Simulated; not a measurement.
# Cu4Si4Sr2, PBE: a self-consistent calculation at fixed positions

Program: an electronic-structure code (development build), plane waves with its own PAW datasets. The cell is strained, with displaced atoms. It was generated, and needn't be a real material.

## Input

Lengths are in Å, energies in eV and positions fractional. Keys for the starting density, mixing and convergence are left out.

```yaml
crystal:
  lattice:
    - [-2.185305, 2.131268, 5.160152]
    - [4.259511, -0.039436, -0.030099]
    - [2.106433, 6.418066, -5.203468]
  atoms:
    - { symbol: Cu, position: [0.052114, 0.248111, 0.579998] }
    - { symbol: Cu, position: [0.654267, 0.277204, 0.119873] }
    - { symbol: Cu, position: [0.419739, 0.728421, 0.904924] }
    - { symbol: Cu, position: [0.909113, 0.831367, 0.387713] }
    - { symbol: Si, position: [0.027634, 0.324406, 0.276874] }
    - { symbol: Si, position: [0.565002, 0.397537, 0.780394] }
    - { symbol: Si, position: [0.397846, 0.619148, 0.180063] }
    - { symbol: Si, position: [0.885226, 0.572679, 0.681531] }
    - { symbol: Sr, position: [0.965421, 0.976903, 0.004679] }
    - { symbol: Sr, position: [0.483501, 0.005218, 0.495867] }
kpoints:
  mp_grid: { grid: [4, 5, 3], shift: [0.5, 0.0, 0.0] }
magnetization:
  spin_polarized: false
scf:
  occupations: { method: fermi_dirac }
  lower_state_search: "off"
hamiltonian:
  pseudopotentials: { kind: paw }
  xc: pbe
basis:
  ecutwfc: 420
```

## Result

- Free energy: -36133.4770 eV per cell, -3613.3477 eV per atom (its zero depends on the PAW datasets)
- Energy extrapolated to zero smearing: -36133.4146 eV per cell
- Valence electrons: 112
- k-points at the start of the run: 30
- Spin: not polarised

Electrons near each atom are the smooth valence density's integral over a sphere (radii in Å: Cu 1.40, Si 1.40, Sr 1.40). The spheres may overlap, only waves up to 11 Å⁻¹ are summed, and the values aren't ionic charges.

| Atom | Electrons |
|---|---|
| Cu 1 | 18.52 |
| Cu 2 | 18.64 |
| Cu 3 | 18.51 |
| Cu 4 | 18.76 |
| Si 5 | 3.94 |
| Si 6 | 3.42 |
| Si 7 | 3.28 |
| Si 8 | 3.47 |
| Sr 9 | 8.14 |
| Sr 10 | 8.12 |

Long-wave Fourier components of the smooth valence density, as its integral over the cell times exp(-iG·r), in electrons:

| h k l | d, Å | Re | Im |
|---|---|---|---|
| 0 0 1 | 7.925 | -1.37 | -5.72 |
| 1 0 0 | 5.330 | 5.94 | 11.3 |
| 1 0 -1 | 5.155 | -51.5 | 7.10 |
| 0 0 2 | 3.963 | 24.2 | -0.48 |
| 1 -1 -1 | 3.956 | 5.60 | 0.40 |
| 1 0 1 | 3.934 | -13.6 | -1.82 |
| 0 1 0 | 3.917 | 9.69 | -2.05 |
| 1 -1 0 | 3.781 | 2.26 | 11.2 |
| 1 0 -2 | 3.729 | -3.18 | 0.89 |
| 0 1 1 | 3.710 | -13.0 | 0.76 |
| 0 1 -1 | 3.341 | -6.61 | 11.1 |
| 1 -1 -2 | 3.339 | 6.60 | -3.98 |
| 1 -1 1 | 3.045 | -38.2 | -3.06 |
| 0 1 2 | 2.989 | -39.2 | 8.30 |

This state isn't known to be the ground state.
